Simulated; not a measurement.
# Cd2F2O2H2, PBE with spin-orbit coupling: a self-consistent calculation at fixed positions

Program: an electronic-structure code (development build), plane waves with its own PAW datasets. The cell is a known structure type with other elements put in, then strained and with its atoms displaced. It was generated, and needn't be a real material.

## Input

Lengths are in Å, energies in eV and positions fractional. Keys for the starting density, mixing and convergence are left out.

```yaml
crystal:
  lattice:
    - [1.664773, 2.89301, 0.069569]
    - [-1.6363, 2.876572, 0.059804]
    - [0.027402, 0.209591, 9.43953]
  atoms:
    - { symbol: Cd, position: [0.359811, 0.317227, 0.995771] }
    - { symbol: Cd, position: [0.629543, 0.683128, 0.500752] }
    - { symbol: F, position: [0.336944, 0.340151, 0.337504] }
    - { symbol: F, position: [0.635162, 0.696014, 0.838759] }
    - { symbol: O, position: [0.0273, 0.985093, 0.096134] }
    - { symbol: O, position: [0.0145, 0.033768, 0.603784] }
    - { symbol: H, position: [0.991025, 0.057419, 0.995524] }
    - { symbol: H, position: [0.012907, 0.984001, 0.506301] }
kpoints:
  mp_grid: { grid: [6, 6, 2], shift: [0.0, 0.5, 0.5] }
magnetization:
  noncollinear: true
  spin_orbit: true
scf:
  occupations: { method: fermi_dirac }
hamiltonian:
  pseudopotentials: { kind: paw_fr }
  xc: pbe
total_charge: 2
basis:
  ecutwfc: 420
```

## Result

- Free energy: -19303.6241 eV per cell, -2412.9530 eV per atom (its zero depends on the PAW datasets)
- Energy extrapolated to zero smearing: -19303.4996 eV per cell
- Valence electrons: 66
- k-points at the start of the run: 36
- Spin: spinor wavefunctions, with every site's spin moment under 0.01 μB

Electrons near each atom are the smooth valence density's integral over a sphere (radii in Å: Cd 1.40, F 0.96, O 0.95, H 0.66). The spheres may overlap, only waves up to 11 Å⁻¹ are summed, and the values aren't ionic charges.

| Atom | Electrons |
|---|---|
| Cd 1 | 18.72 |
| Cd 2 | 18.74 |
| F 3 | 6.42 |
| F 4 | 6.44 |
| O 5 | 5.65 |
| O 6 | 5.70 |
| H 7 | 1.14 |
| H 8 | 1.21 |

Long-wave Fourier components of the smooth valence density, as its integral over the cell times exp(-iG·r), in electrons:

| h k l | d, Å | Re | Im |
|---|---|---|---|
| 0 0 1 | 9.432 | 0.20 | 0.85 |
| 0 0 2 | 4.716 | 31.8 | 1.93 |
| 0 0 3 | 3.144 | 0.59 | 1.36 |
| 1 1 0 | 2.882 | -6.36 | -2.00 |
| 1 0 0 | 2.877 | -14.0 | -2.26 |
| 0 1 0 | 2.853 | -5.78 | -0.10 |
| 1 1 1 | 2.792 | 7.39 | 18.6 |
| 1 0 1 | 2.773 | -6.63 | -15.5 |
| 0 1 1 | 2.744 | -6.11 | -16.5 |
| 1 0 -1 | 2.731 | 7.16 | -14.1 |
| 1 1 -1 | 2.723 | -8.56 | 18.9 |
| 0 1 -1 | 2.717 | 7.36 | -18.1 |
| 1 1 2 | 2.510 | -6.55 | -12.3 |
| 1 0 2 | 2.486 | -9.62 | -13.1 |

A later search on this cell and these settings reached a state 11 meV per atom lower, so the state above isn't the ground state.
